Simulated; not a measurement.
# Au10Pb4Ag2, r2SCAN: a self-consistent calculation at fixed positions

Program: an electronic-structure code (development build), plane waves with its own PAW datasets. The cell is a known structure type with other elements put in, at an estimated volume. It was generated, and needn't be a real material.

## Input

Lengths are in Å, energies in eV and positions fractional. Keys for the starting density, mixing and convergence are left out.

```yaml
crystal:
  lattice:
    - [0.0, 6.363416, 0.0]
    - [7.532253, -3.181708, 0.0]
    - [0.747018, 0.0, -7.162737]
  atoms:
    - { symbol: Au, position: [0.47157, 0.1752, 0.5796] }
    - { symbol: Au, position: [0.29637, 0.8248, 0.9204] }
    - { symbol: Au, position: [0.52843, 0.8248, 0.4204] }
    - { symbol: Au, position: [0.70363, 0.1752, 0.0796] }
    - { symbol: Pb, position: [0.33551, 0.20716, 0.93609] }
    - { symbol: Pb, position: [0.12835, 0.79284, 0.56391] }
    - { symbol: Pb, position: [0.66449, 0.79284, 0.06391] }
    - { symbol: Pb, position: [0.87165, 0.20716, 0.43609] }
    - { symbol: Ag, position: [0.5, 0.5, 0.5] }
    - { symbol: Ag, position: [0.0, 0.5, 0.0] }
    - { symbol: Au, position: [0.13548, 0.4411, 0.68109] }
    - { symbol: Au, position: [0.69438, 0.5589, 0.81891] }
    - { symbol: Au, position: [0.86452, 0.5589, 0.31891] }
    - { symbol: Au, position: [0.30562, 0.4411, 0.18109] }
    - { symbol: Au, position: [0.075, 0.0, 0.25] }
    - { symbol: Au, position: [0.925, 0.0, 0.75] }
kpoints:
  mp_grid: { grid: [3, 3, 3], shift: [0.0, 0.5, 0.0] }
magnetization:
  spin_polarized: false
scf:
  occupations: { method: fermi_dirac }
  lower_state_search: "off"
hamiltonian:
  pseudopotentials: { kind: paw }
  xc: r2scan
basis:
  ecutwfc: 500
```

## Result

- Free energy: -194521.1625 eV per cell, -12157.5727 eV per atom (its zero depends on the PAW datasets)
- Energy extrapolated to zero smearing: -194521.0724 eV per cell
- Valence electrons: 284
- k-points at the start of the run: 10
- Spin: not polarised

Electrons near each atom are the smooth valence density's integral over a sphere (radii in Å: Au 1.40, Pb 1.40, Ag 1.40). The spheres may overlap, only waves up to 11 Å⁻¹ are summed, and the values aren't ionic charges.

| Atom | Electrons |
|---|---|
| Au 1 | 17.90 |
| Au 2 | 17.90 |
| Au 3 | 17.90 |
| Au 4 | 17.90 |
| Pb 5 | 12.14 |
| Pb 6 | 12.14 |
| Pb 7 | 12.14 |
| Pb 8 | 12.14 |
| Ag 9 | 18.46 |
| Ag 10 | 18.46 |
| Au 11 | 17.93 |
| Au 12 | 17.93 |
| Au 13 | 17.93 |
| Au 14 | 17.93 |
| Au 15 | 17.84 |
| Au 16 | 17.84 |

Long-wave Fourier components of the smooth valence density, as its integral over the cell times exp(-iG·r), in electrons:

| h k l | d, Å | Re | Im |
|---|---|---|---|
| 0 1 0 | 7.492 | -20.7 | 0.00 |
| 1 0 0 | 5.857 | 2.03 | 0.00 |
| 1 -1 0 | 5.857 | 2.03 | 0.00 |
| 1 0 1 | 4.627 | 24.7 | 0.00 |
| 1 -1 -1 | 4.627 | -24.7 | 0.00 |
| 1 0 -1 | 4.447 | 4.28 | 0.00 |
| 1 -1 1 | 4.447 | -4.28 | 0.00 |
| 1 1 0 | 3.929 | 1.42 | 0.00 |
| 1 -2 0 | 3.929 | 1.42 | 0.00 |
| 0 2 0 | 3.746 | 33.4 | 0.00 |
| 0 0 2 | 3.581 | 19.9 | 0.00 |
| 1 1 1 | 3.570 | -22.4 | 0.00 |
| 1 -2 -1 | 3.570 | 22.4 | 0.00 |
| 0 1 2 | 3.370 | -33.0 | 0.00 |

This state isn't known to be the ground state.
